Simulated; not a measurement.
# Li2V2O6, r2SCAN: a self-consistent calculation at fixed positions

Program: an electronic-structure code (development build), plane waves with its own PAW datasets. The cell is a known structure type with other elements put in, at an estimated volume. It was generated, and needn't be a real material.

## Input

Lengths are in Å, energies in eV and positions fractional. Keys for the starting density, mixing and convergence are left out.

```yaml
crystal:
  lattice:
    - [2.54892975, 4.41486966, 0.0]
    - [-2.54892975, 4.41486966, 0.0]
    - [0.0, -2.94324644, 4.57385366]
  atoms:
    - { symbol: Li, position: [0.3021, 0.3021, 0.9063] }
    - { symbol: Li, position: [0.8021, 0.8021, 0.4063] }
    - { symbol: V, position: [0.0192, 0.0192, 0.0576] }
    - { symbol: V, position: [0.5192, 0.5192, 0.5576] }
    - { symbol: O, position: [0.1311, 0.3783, 0.2499] }
    - { symbol: O, position: [0.7405, 0.1311, 0.2499] }
    - { symbol: O, position: [0.3783, 0.7405, 0.2499] }
    - { symbol: O, position: [0.2405, 0.8783, 0.7499] }
    - { symbol: O, position: [0.8783, 0.6311, 0.7499] }
    - { symbol: O, position: [0.6311, 0.2405, 0.7499] }
kpoints:
  mp_grid: { grid: [4, 4, 4], shift: [0.0, 0.0, 0.0] }
magnetization:
  spin_polarized: false
scf:
  occupations: { method: fermi_dirac }
  lower_state_search: "off"
hamiltonian:
  pseudopotentials: { kind: paw }
  xc: r2scan
basis:
  ecutwfc: 500
```

## Result

- Free energy: -9663.6770 eV per cell, -966.3677 eV per atom (its zero depends on the PAW datasets)
- Energy extrapolated to zero smearing: -9663.6769 eV per cell
- Valence electrons: 68
- k-points at the start of the run: 13
- Spin: not polarised

Electrons near each atom are the smooth valence density's integral over a sphere (radii in Å: Li 1.40, V 1.40, O 0.95). The spheres may overlap, only waves up to 11 Å⁻¹ are summed, and the values aren't ionic charges.

| Atom | Electrons |
|---|---|
| Li 1 | 3.25 |
| Li 2 | 3.25 |
| V 3 | 12.98 |
| V 4 | 12.98 |
| O 5 | 5.65 |
| O 6 | 5.65 |
| O 7 | 5.65 |
| O 8 | 5.65 |
| O 9 | 5.65 |
| O 10 | 5.65 |

Long-wave Fourier components of the smooth valence density, as the integral over the cell of the density times exp(-iG·r), in electrons:

| h k l | d, Å | Re | Im |
|---|---|---|---|
| 1 1 0 | 3.713 | 18.8 | -0.92 |
| 0 1 -1 | 3.713 | 18.8 | 0.92 |
| 1 0 -1 | 3.713 | 18.8 | 0.92 |
| 0 1 1 | 2.709 | 10.5 | -9.59 |
| 1 0 1 | 2.709 | 10.5 | -9.59 |
| 1 1 -2 | 2.709 | 10.5 | 9.59 |
| 1 2 -1 | 2.549 | 6.51 | 0.00 |
| 1 -1 0 | 2.549 | 6.51 | 0.00 |
| 2 1 -1 | 2.549 | 6.51 | 0.00 |
| 0 0 2 | 2.287 | -10.4 | -5.72 |
| 1 2 0 | 2.227 | 16.5 | 0.06 |
| 1 -1 1 | 2.227 | 16.5 | 0.06 |
| 1 -1 -1 | 2.227 | -16.5 | 0.06 |
| 2 1 0 | 2.227 | -16.5 | -0.06 |

This state isn't known to be the ground state.
